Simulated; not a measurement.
# RuEr2, a composed functional: a self-consistent calculation at fixed positions

Program: an electronic-structure code (development build), plane waves with its own PAW datasets. The cell is a known structure type with other elements put in, at an estimated volume. It was generated, and needn't be a real material.

## Input

Lengths are in Å, energies in eV and positions fractional. Keys for the starting density, mixing and convergence are left out.

```yaml
crystal:
  lattice:
    - [1.02342904, -3.4080321, 0.0]
    - [0.0, 1.85768014, -3.03498826]
    - [6.18610621, 0.0, 0.0]
  atoms:
    - { symbol: Ru, position: [0.0, 0.0, 0.0] }
    - { symbol: Er, position: [0.5, 0.75, 0.75] }
    - { symbol: Er, position: [0.5, 0.25, 0.25] }
kpoints:
  mp_grid: { grid: [6, 6, 3], shift: [0.5, 0.0, 0.5] }
magnetization:
  spin_polarized: false
scf:
  occupations: { method: fermi_dirac, width: 0.1193 }
  lower_state_search: standard
hamiltonian:
  pseudopotentials: { kind: paw }
  xc: { exchange: r2scan, correlation: pbesol }
basis:
  ecutwfc: 500
```

## Result

- Free energy: -30113.2953 eV per cell, -10037.7651 eV per atom (its zero depends on the PAW datasets)
- Energy extrapolated to zero smearing: -30112.8697 eV per cell
- Valence electrons: 60
- k-points at the start of the run: 54 (the crystal's symmetry wasn't imposed)
- Spin: not polarised

Electrons near each atom are the smooth valence density's integral over a sphere (radii in Å: Ru 1.40, Er 1.40). The spheres may overlap, only waves up to 11 Å⁻¹ are summed, and the values aren't ionic charges.

| Atom | Electrons |
|---|---|
| Ru 1 | 15.81 |
| Er 2 | 20.40 |
| Er 3 | 20.40 |

Long-wave Fourier components of the smooth valence density, as its integral over the cell times exp(-iG·r), in electrons:

| h k l | d, Å | Re | Im |
|---|---|---|---|
| 0 0 1 | 5.835 | 14.0 | 0.00 |
| 0 1 0 | 3.035 | 9.86 | 0.00 |
| 1 0 1 | 3.035 | 9.86 | 0.00 |
| 1 -1 0 | 3.035 | 9.86 | 0.00 |
| 0 0 2 | 2.917 | -19.1 | 0.00 |
| 0 1 1 | 2.907 | -18.9 | 0.00 |
| 1 0 0 | 2.907 | -18.9 | 0.00 |
| 1 -1 1 | 2.907 | -18.9 | 0.00 |
| 0 1 -1 | 2.520 | 33.8 | 0.00 |
| 1 0 2 | 2.520 | 33.7 | 0.00 |
| 1 -1 -1 | 2.520 | 33.8 | 0.00 |
| 1 0 -1 | 2.313 | 7.24 | 0.00 |
| 0 1 2 | 2.313 | 7.24 | 0.00 |
| 1 -1 2 | 2.313 | 7.24 | 0.00 |

This state isn't known to be the ground state.
